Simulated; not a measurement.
# Na4I4, HSE06: a self-consistent calculation at fixed positions

Program: an electronic-structure code (development build), plane waves with its own PAW datasets. The cell is strained, with displaced atoms. It was generated, and needn't be a real material.

## Input

Lengths are in Å, energies in eV and positions fractional. Keys for the starting density, mixing and convergence are left out.

```yaml
crystal:
  lattice:
    - [7.019349, -0.146058, 0.002879]
    - [-0.146346, 7.024469, 0.137116]
    - [0.002079, 0.139085, 7.329134]
  atoms:
    - { symbol: Na, position: [0.249358, 0.25606, 0.254569] }
    - { symbol: Na, position: [0.744407, 0.753553, 0.243287] }
    - { symbol: Na, position: [0.259231, 0.740862, 0.749194] }
    - { symbol: Na, position: [0.749057, 0.243607, 0.743248] }
    - { symbol: I, position: [0.508208, 0.487429, 0.99232] }
    - { symbol: I, position: [0.487263, 0.995425, 0.490348] }
    - { symbol: I, position: [0.002922, 0.487738, 0.496943] }
    - { symbol: I, position: [0.007408, 0.009303, 0.004681] }
kpoints:
  mp_grid: { grid: [2, 2, 2], shift: [0, 0, 0] }
magnetization:
  spin_polarized: false
scf:
  occupations: { method: fermi_dirac, width: 0.0308 }
hamiltonian:
  pseudopotentials: { kind: paw }
  xc: hse06
basis:
  ecutwfc: 420
```

## Result

The hybrid ran on the mesh above. Its free energy and density were then corrected to a 3×3×3 mesh, by adding the change that a PBE run showed between the two meshes.

- Free energy: -36027.0444 eV per cell, -4503.3806 eV per atom (its zero depends on the PAW datasets)
- Valence electrons: 104
- k-points at the start of the run: 8
- Spin: not polarised

Electrons near each atom are the smooth valence density's integral over a sphere (radii in Å: Na 1.40, I 1.40). The spheres may overlap, only waves up to 11 Å⁻¹ are summed, and the values aren't ionic charges.

| Atom | Electrons |
|---|---|
| Na 1 | 8.23 |
| Na 2 | 8.19 |
| Na 3 | 8.19 |
| Na 4 | 8.20 |
| I 5 | 15.16 |
| I 6 | 15.16 |
| I 7 | 15.16 |
| I 8 | 15.15 |

Long-wave Fourier components of the smooth valence density, as its integral over the cell times exp(-iG·r), in electrons:

| h k l | d, Å | Re | Im |
|---|---|---|---|
| 0 0 1 | 7.325 | -0.27 | -0.95 |
| 0 1 0 | 7.016 | -0.20 | -2.88 |
| 1 0 0 | 7.015 | -0.70 | -1.44 |
| 0 1 1 | 5.167 | 0.05 | -2.12 |
| 1 0 1 | 5.071 | -0.21 | 0.95 |
| 1 -1 0 | 5.067 | 0.00 | 0.89 |
| 1 0 -1 | 5.061 | 0.09 | 2.49 |
| 0 1 -1 | 4.972 | -0.01 | 1.27 |
| 1 1 0 | 4.861 | 0.02 | -2.88 |
| 1 -1 -1 | 4.220 | 52.2 | 26.1 |
| 1 -1 1 | 4.117 | 50.9 | -30.1 |
| 1 1 1 | 4.103 | 49.8 | 31.7 |
| 1 1 -1 | 3.999 | 49.7 | -29.2 |
| 0 0 2 | 3.663 | 18.7 | 1.41 |

This state isn't known to be the ground state.
